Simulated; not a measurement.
# Zr2Cl2O4H4, r2SCAN: a self-consistent calculation at fixed positions

Program: an electronic-structure code (development build), plane waves with its own PAW datasets. The cell is a known structure type with other elements put in, at an estimated volume. It was generated, and needn't be a real material.

## Input

Lengths are in Å, energies in eV and positions fractional. Keys for the starting density, mixing and convergence are left out.

```yaml
crystal:
  lattice:
    - [5.92577, 0.0, 0.0]
    - [0.0, 3.487939, 0.0]
    - [-1.959018, 0.0, 6.019218]
  atoms:
    - { symbol: Zr, position: [0.28985, 0.25, 0.1169] }
    - { symbol: Zr, position: [0.71015, 0.75, 0.8831] }
    - { symbol: Cl, position: [0.2365, 0.75, 0.4321] }
    - { symbol: Cl, position: [0.7635, 0.25, 0.5679] }
    - { symbol: O, position: [0.1015, 0.75, 0.9096] }
    - { symbol: O, position: [0.8985, 0.25, 0.0904] }
    - { symbol: H, position: [0.1228, 0.75, 0.769] }
    - { symbol: H, position: [0.8772, 0.25, 0.231] }
    - { symbol: O, position: [0.5529, 0.75, 0.1632] }
    - { symbol: O, position: [0.4471, 0.25, 0.8368] }
    - { symbol: H, position: [0.6681, 0.75, 0.3032] }
    - { symbol: H, position: [0.3319, 0.25, 0.6968] }
kpoints:
  mp_grid: { grid: [3, 5, 3], shift: [0.5, 0.5, 0.5] }
magnetization:
  spin_polarized: false
scf:
  occupations: { method: fermi_dirac, width: 0.0389 }
  lower_state_search: "off"
hamiltonian:
  pseudopotentials: { kind: paw }
  xc: r2scan
basis:
  ecutwfc: 500
```

## Result

- Free energy: -12906.2718 eV per cell, -1075.5226 eV per atom (its zero depends on the PAW datasets)
- Energy extrapolated to zero smearing: -12906.2631 eV per cell
- Valence electrons: 66
- k-points at the start of the run: 15
- Spin: not polarised

Electrons near each atom are the smooth valence density's integral over a sphere (radii in Å: Zr 1.40, Cl 1.28, O 0.95, H 0.66). The spheres may overlap, only waves up to 11 Å⁻¹ are summed, and the values aren't ionic charges.

| Atom | Electrons |
|---|---|
| Zr 1 | 10.02 |
| Zr 2 | 10.02 |
| Cl 3 | 6.31 |
| Cl 4 | 6.31 |
| O 5 | 5.98 |
| O 6 | 5.98 |
| H 7 | 1.14 |
| H 8 | 1.14 |
| O 9 | 5.98 |
| O 10 | 5.98 |
| H 11 | 1.14 |
| H 12 | 1.14 |

Long-wave Fourier components of the smooth valence density, as its integral over the cell times exp(-iG·r), in electrons:

| h k l | d, Å | Re | Im |
|---|---|---|---|
| 0 0 1 | 6.019 | 18.5 | 0.00 |
| 1 0 0 | 5.635 | -4.88 | 0.00 |
| 1 0 -1 | 4.948 | 5.59 | 0.00 |
| 1 0 1 | 3.596 | -5.96 | 0.00 |
| 1 0 -2 | 3.080 | 5.78 | 0.00 |
| 0 1 1 | 3.018 | -2.07 | 0.00 |
| 0 1 -1 | 3.018 | 2.07 | 0.00 |
| 0 0 2 | 3.010 | 3.72 | 0.00 |
| 1 1 0 | 2.966 | -2.09 | 0.00 |
| 1 -1 0 | 2.966 | 2.09 | 0.00 |
| 2 0 -1 | 2.922 | 1.12 | 0.00 |
| 1 1 -1 | 2.851 | -0.85 | 0.00 |
| 1 -1 -1 | 2.851 | 0.85 | 0.00 |
| 2 0 0 | 2.817 | -6.91 | 0.00 |

This state isn't known to be the ground state.
